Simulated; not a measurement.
# FeDy3P4, PBE: a self-consistent calculation at fixed positions

Program: an electronic-structure code (development build), plane waves with its own PAW datasets. The cell is a known structure type with other elements put in, then strained and with its atoms displaced. It was generated, and needn't be a real material.

## Input

Lengths are in Å, energies in eV and positions fractional. Keys for the starting density, mixing and convergence are left out.

```yaml
crystal:
  lattice:
    - [-0.00273, 5.225189, -0.016037]
    - [4.019085, -0.002099, -0.008106]
    - [2.02273, 2.63368, -7.165179]
  atoms:
    - { symbol: Fe, position: [0.997698, 0.517089, 0.999017] }
    - { symbol: Dy, position: [0.493229, 0.001494, 0.000489] }
    - { symbol: Dy, position: [0.818196, 0.822337, 0.376893] }
    - { symbol: Dy, position: [0.195533, 0.200885, 0.618234] }
    - { symbol: P, position: [0.45839, 0.630582, 0.749778] }
    - { symbol: P, position: [0.789491, 0.625406, 0.750853] }
    - { symbol: P, position: [0.540853, 0.381621, 0.249585] }
    - { symbol: P, position: [0.202466, 0.377682, 0.25698] }
kpoints:
  mp_grid: { grid: [4, 5, 3], shift: [0.0, 0.0, 0.5] }
magnetization:
  spin_polarized: false
scf:
  occupations: { method: fermi_dirac, width: 0.02 }
  lower_state_search: "off"
hamiltonian:
  pseudopotentials: { kind: paw }
  xc: pbe
basis:
  ecutwfc: 420
```

## Result

- Free energy: -39310.0588 eV per cell, -4913.7574 eV per atom (its zero depends on the PAW datasets)
- Energy extrapolated to zero smearing: -39309.9750 eV per cell
- Valence electrons: 96
- k-points at the start of the run: 31
- Spin: not polarised

Electrons near each atom are the smooth valence density's integral over a sphere (radii in Å: Fe 1.40, Dy 1.40, P 1.39). The spheres may overlap, only waves up to 11 Å⁻¹ are summed, and the values aren't ionic charges.

| Atom | Electrons |
|---|---|
| Fe 1 | 15.49 |
| Dy 2 | 18.06 |
| Dy 3 | 18.03 |
| Dy 4 | 18.03 |
| P 5 | 5.48 |
| P 6 | 5.47 |
| P 7 | 5.45 |
| P 8 | 5.47 |

Long-wave Fourier components of the smooth valence density, as its integral over the cell times exp(-iG·r), in electrons:

| h k l | d, Å | Re | Im |
|---|---|---|---|
| 0 0 1 | 7.153 | 6.68 | -0.37 |
| 1 0 1 | 4.918 | 4.64 | -0.69 |
| 1 0 0 | 4.898 | 5.14 | -1.00 |
| 0 1 1 | 3.873 | 5.20 | 0.77 |
| 0 1 0 | 3.865 | 5.18 | 0.63 |
| 0 0 2 | 3.576 | 18.4 | 0.36 |
| 1 0 2 | 3.533 | -23.4 | 0.20 |
| 1 0 -1 | 3.511 | -23.6 | 1.20 |
| 1 -1 0 | 3.187 | 5.70 | -1.17 |
| 1 1 1 | 3.184 | 5.62 | -2.13 |
| 0 1 2 | 3.079 | -16.3 | 1.63 |
| 0 1 -1 | 3.067 | -16.4 | 3.24 |
| 1 1 2 | 2.916 | -41.8 | 2.12 |
| 1 -1 1 | 2.912 | -41.6 | -2.95 |

This state isn't known to be the ground state.
